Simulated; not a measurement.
# Ag4Lu, r2SCANh: a self-consistent calculation at fixed positions

Program: an electronic-structure code (development build), plane waves with its own PAW datasets. The cell matches entry 2105365 of the Crystallography Open Database, at 1.018 times its volume per atom.

## Input

Lengths are in Å, energies in eV and positions fractional. Keys for the starting density, mixing and convergence are left out.

```yaml
crystal:
  lattice:
    - [0.0, 0.0, 4.182685]
    - [3.354517, -3.354517, 2.091343]
    - [3.354517, 3.354517, -2.091343]
  atoms:
    - { symbol: Ag, position: [0.4, 0.8, 0.6] }
    - { symbol: Ag, position: [0.2, 0.4, 0.8] }
    - { symbol: Ag, position: [0.6, 0.2, 0.4] }
    - { symbol: Ag, position: [0.8, 0.6, 0.2] }
    - { symbol: Lu, position: [0.0, 0.0, 0.0] }
kpoints:
  mp_grid: { grid: [3, 2, 2], shift: [0, 0, 0] }
magnetization:
  spin_polarized: false
scf:
  occupations: { method: fermi_dirac }
hamiltonian:
  pseudopotentials: { kind: paw }
  xc: r2scanh
basis:
  ecutwfc: 500
```

## Result

The hybrid ran on the mesh above. Its free energy and density were then corrected to a 5×4×4 mesh, by adding the change that an r2SCAN run showed between the two meshes.

- Free energy: -45157.7072 eV per cell, -9031.5414 eV per atom (its zero depends on the PAW datasets)
- Valence electrons: 101
- k-points at the start of the run: 8
- Spin: not polarised

Electrons near each atom are the smooth valence density's integral over a sphere (radii in Å: Ag 1.40, Lu 1.40). The spheres may overlap, only waves up to 11 Å⁻¹ are summed, and the values aren't ionic charges.

| Atom | Electrons |
|---|---|
| Ag 1 | 18.14 |
| Ag 2 | 18.14 |
| Ag 3 | 18.14 |
| Ag 4 | 18.14 |
| Lu 5 | 22.83 |

Long-wave Fourier components of the smooth valence density, as its integral over the cell times exp(-iG·r), in electrons:

| h k l | d, Å | Re | Im |
|---|---|---|---|
| 0 1 0 | 4.744 | 4.98 | 0.00 |
| 0 0 1 | 4.744 | 4.97 | 0.00 |
| 1 0 0 | 3.549 | 4.57 | 0.00 |
| 1 1 0 | 3.549 | 4.57 | 0.00 |
| 1 1 -1 | 3.549 | 4.57 | 0.00 |
| 1 0 -1 | 3.549 | 4.57 | 0.00 |
| 0 1 1 | 3.354 | 4.51 | 0.00 |
| 0 1 -1 | 3.354 | 4.51 | 0.00 |
| 1 0 1 | 2.438 | 57.1 | 0.00 |
| 1 1 1 | 2.438 | 4.45 | 0.00 |
| 1 2 0 | 2.438 | 57.1 | 0.00 |
| 1 2 -1 | 2.438 | 4.45 | 0.00 |
| 1 -1 0 | 2.438 | 4.45 | 0.00 |
| 1 -1 -1 | 2.438 | 57.1 | 0.00 |

This state isn't known to be the ground state.
